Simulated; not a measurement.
# RbSbSe2, PBEsol: a self-consistent calculation at fixed positions

Program: an electronic-structure code (development build), plane waves with its own PAW datasets. The cell is a known structure type with other elements put in, at an estimated volume, with no exact symmetry. It was generated, and needn't be a real material.

## Input

Lengths are in Å, energies in eV and positions fractional. Keys for the starting density, mixing and convergence are left out.

```yaml
crystal:
  lattice:
    - [4.18200655, -0.1060454, -0.02794225]
    - [-2.18284095, 3.69615971, 0.07422426]
    - [-2.17191409, 1.39263904, 7.73594963]
  atoms:
    - { symbol: Rb, position: [0.53791, 0.50695, 0.501642] }
    - { symbol: Sb, position: [0.968518, 0.957552, 0.004109] }
    - { symbol: Se, position: [0.204898, 0.784071, 0.689642] }
    - { symbol: Se, position: [0.822147, 0.332367, 0.250672] }
kpoints:
  mp_grid: { grid: [5, 5, 3], shift: [0.0, 0.0, 0.5] }
magnetization:
  spin_polarized: false
scf:
  occupations: { method: fermi_dirac }
  lower_state_search: "off"
hamiltonian:
  pseudopotentials: { kind: paw }
  xc: pbesol
basis:
  ecutwfc: 420
```

## Result

- Free energy: -20473.2594 eV per cell, -5118.3148 eV per atom (its zero depends on the PAW datasets)
- Energy extrapolated to zero smearing: -20473.2562 eV per cell
- Valence electrons: 56
- k-points at the start of the run: 38
- Spin: not polarised

Electrons near each atom are the smooth valence density's integral over a sphere (radii in Å: Rb 1.40, Sb 1.40, Se 1.40). The spheres may overlap, only waves up to 11 Å⁻¹ are summed, and the values aren't ionic charges.

| Atom | Electrons |
|---|---|
| Rb 1 | 7.68 |
| Sb 2 | 12.69 |
| Se 3 | 14.94 |
| Se 4 | 14.91 |

Long-wave Fourier components of the smooth valence density, as the integral over the cell of the density times exp(-iG·r), in electrons:

| h k l | d, Å | Re | Im |
|---|---|---|---|
| 0 0 1 | 7.698 | 0.07 | -1.25 |
| 0 0 2 | 3.849 | -5.86 | -9.17 |
| 1 -1 -1 | 3.673 | 4.38 | 0.50 |
| 0 1 0 | 3.576 | 1.09 | 4.10 |
| 1 0 0 | 3.509 | 13.3 | 2.30 |
| 0 1 1 | 3.503 | -7.59 | 6.04 |
| 1 -1 0 | 3.500 | -7.70 | -8.07 |
| 1 0 -1 | 3.385 | -8.13 | 7.21 |
| 1 -1 -2 | 3.157 | 35.6 | -3.02 |
| 0 1 -1 | 3.034 | 31.3 | -9.18 |
| 1 0 1 | 3.030 | 31.2 | 2.44 |
| 0 1 2 | 2.904 | 15.2 | 2.14 |
| 1 -1 1 | 2.852 | 12.0 | 3.75 |
| 1 0 -2 | 2.806 | 4.59 | 2.75 |

This state isn't known to be the ground state.
